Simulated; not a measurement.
# Zn2S2, PBE0: a self-consistent calculation at fixed positions

Program: an electronic-structure code (development build), plane waves with its own PAW datasets. The cell matches entry 9011665 of the Crystallography Open Database, at 0.961 times its volume per atom.

## Input

Lengths are in Å, energies in eV and positions fractional. Keys for the starting density, mixing and convergence are left out.

```yaml
crystal:
  lattice:
    - [3.76126698, 0.0, 0.0]
    - [-1.88063349, 3.25734998, 0.0]
    - [0.0, 0.0, 6.15264717]
  atoms:
    - { symbol: Zn, position: [0.66667, 0.33333, 0.0] }
    - { symbol: Zn, position: [0.33334, 0.66667, 0.5] }
    - { symbol: S, position: [0.66667, 0.33333, 0.375] }
    - { symbol: S, position: [0.33334, 0.66667, 0.875] }
kpoints:
  mp_grid: { grid: [2, 2, 1], shift: [0, 0, 0] }
magnetization:
  spin_polarized: false
scf:
  occupations: { method: fermi_dirac }
hamiltonian:
  pseudopotentials: { kind: paw }
  xc: pbe0
basis:
  ecutwfc: 420
```

## Result

The hybrid ran on the mesh above. Its free energy and density were then corrected to a 6×6×3 mesh, by adding the change that a PBE run showed between the two meshes.

- Free energy: -8447.3912 eV per cell, -2111.8478 eV per atom (its zero depends on the PAW datasets)
- Valence electrons: 36
- k-points at the start of the run: 2
- Spin: not polarised

Electrons near each atom are the smooth valence density's integral over a sphere (radii in Å: Zn 1.40, S 1.32). The spheres may overlap, only waves up to 11 Å⁻¹ are summed, and the values aren't ionic charges.

| Atom | Electrons |
|---|---|
| Zn 1 | 11.59 |
| Zn 2 | 11.59 |
| S 3 | 5.53 |
| S 4 | 5.53 |

Long-wave Fourier components of the smooth valence density, as its integral over the cell times exp(-iG·r), in electrons:

| h k l | d, Å | Re | Im |
|---|---|---|---|
| 0 1 0 | 3.257 | -11.8 | 0.00 |
| 1 0 0 | 3.257 | -11.8 | 0.00 |
| 1 -1 0 | 3.257 | -11.8 | 0.00 |
| 0 0 2 | 3.076 | 17.1 | 5.58 |
| 0 1 1 | 2.879 | -3.03 | -11.2 |
| 0 1 -1 | 2.879 | 3.03 | -11.2 |
| 1 0 1 | 2.879 | 3.03 | 11.2 |
| 1 0 -1 | 2.879 | -3.03 | 11.2 |
| 1 -1 1 | 2.879 | -3.03 | -11.2 |
| 1 -1 -1 | 2.879 | 3.03 | -11.2 |
| 0 1 2 | 2.236 | -7.03 | -1.26 |
| 0 1 -2 | 2.236 | -7.03 | 1.26 |
| 1 0 2 | 2.236 | -7.03 | -1.26 |
| 1 0 -2 | 2.236 | -7.03 | 1.26 |

This state isn't known to be the ground state.
